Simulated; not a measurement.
# Sc3OsC4, PBE +U with spin-orbit coupling: a self-consistent calculation at fixed positions

Program: an electronic-structure code (development build), plane waves with its own PAW datasets. The cell matches entry 4302611 of the Crystallography Open Database, at 1.026 times its volume per atom.

## Input

Lengths are in Å, energies in eV and positions fractional. Keys for the starting density, mixing and convergence are left out.

```yaml
crystal:
  lattice:
    - [0.0, 4.518105, 0.0]
    - [3.355848, 0.0, 0.0]
    - [1.677924, 2.259052, -6.231886]
  atoms:
    - { symbol: Sc, position: [0.5, 0.0, 0.0] }
    - { symbol: Sc, position: [0.19096, 0.19096, 0.61808] }
    - { symbol: Sc, position: [0.80904, 0.80904, 0.38192] }
    - { symbol: Os, position: [0.0, 0.5, 0.0], spin: 2, spin_axis: [0.24539, 0.33038, -0.91139] }
    - { symbol: C, position: [0.53279, 0.37139, 0.25722] }
    - { symbol: C, position: [0.20999, 0.37139, 0.25722] }
    - { symbol: C, position: [0.46721, 0.62861, 0.74278] }
    - { symbol: C, position: [0.79001, 0.62861, 0.74278] }
kpoints:
  mp_grid: { grid: [4, 6, 3], shift: [0.5, 0.0, 0.0] }
magnetization:
  noncollinear: true
  spin_orbit: true
scf:
  occupations: { method: fermi_dirac, width: 0.0914 }
hamiltonian:
  pseudopotentials: { kind: paw_fr }
  xc: pbe
  hubbard:
    projectors: all-electron-ortho-atomic
    sites: [{ species: Os, l: d, u_eff: 2.15 }]
basis:
  ecutwfc: 420
```

## Result

- Free energy: -18826.5588 eV per cell, -2353.3198 eV per atom (its zero depends on the PAW datasets)
- Energy extrapolated to zero smearing: -18826.5223 eV per cell
- Valence electrons: 65
- k-points at the start of the run: 36
- Spin: spinor wavefunctions, with every site's spin moment under 0.01 μB

Electrons near each atom are the smooth valence density's integral over a sphere (radii in Å: Sc 1.40, Os 1.40, C 1.06). The spheres may overlap, only waves up to 11 Å⁻¹ are summed, and the values aren't ionic charges.

| Atom | Electrons |
|---|---|
| Sc 1 | 9.96 |
| Sc 2 | 9.84 |
| Sc 3 | 9.84 |
| Os 4 | 15.10 |
| C 5 | 4.09 |
| C 6 | 4.09 |
| C 7 | 4.09 |
| C 8 | 4.09 |

Eigenvalues of the Hubbard occupation matrices (spin and orbital together):

- Os 4 5d: 0.49 0.49 0.57 0.57 0.73 0.73 0.81 0.81 0.85 0.85

Long-wave Fourier components of the smooth valence density, as its integral over the cell times exp(-iG·r), in electrons:

| h k l | d, Å | Re | Im |
|---|---|---|---|
| 0 0 1 | 6.232 | 8.79 | 0.00 |
| 1 0 0 | 4.248 | 5.29 | 0.00 |
| 1 0 1 | 4.248 | 5.29 | 0.00 |
| 0 1 0 | 3.240 | -5.12 | 0.00 |
| 0 1 1 | 3.240 | -5.12 | 0.00 |
| 0 0 2 | 3.116 | 7.49 | 0.00 |
| 1 0 -1 | 3.058 | -4.98 | 0.00 |
| 1 0 2 | 3.058 | -4.98 | 0.00 |
| 1 1 1 | 2.694 | 2.18 | 0.00 |
| 1 -1 0 | 2.694 | 2.18 | 0.00 |
| 0 1 2 | 2.611 | -5.98 | 0.00 |
| 0 1 -1 | 2.611 | -5.98 | 0.00 |
| 1 1 0 | 2.473 | -20.5 | 0.00 |
| 1 -1 -1 | 2.473 | -20.5 | 0.00 |

This state isn't known to be the ground state.
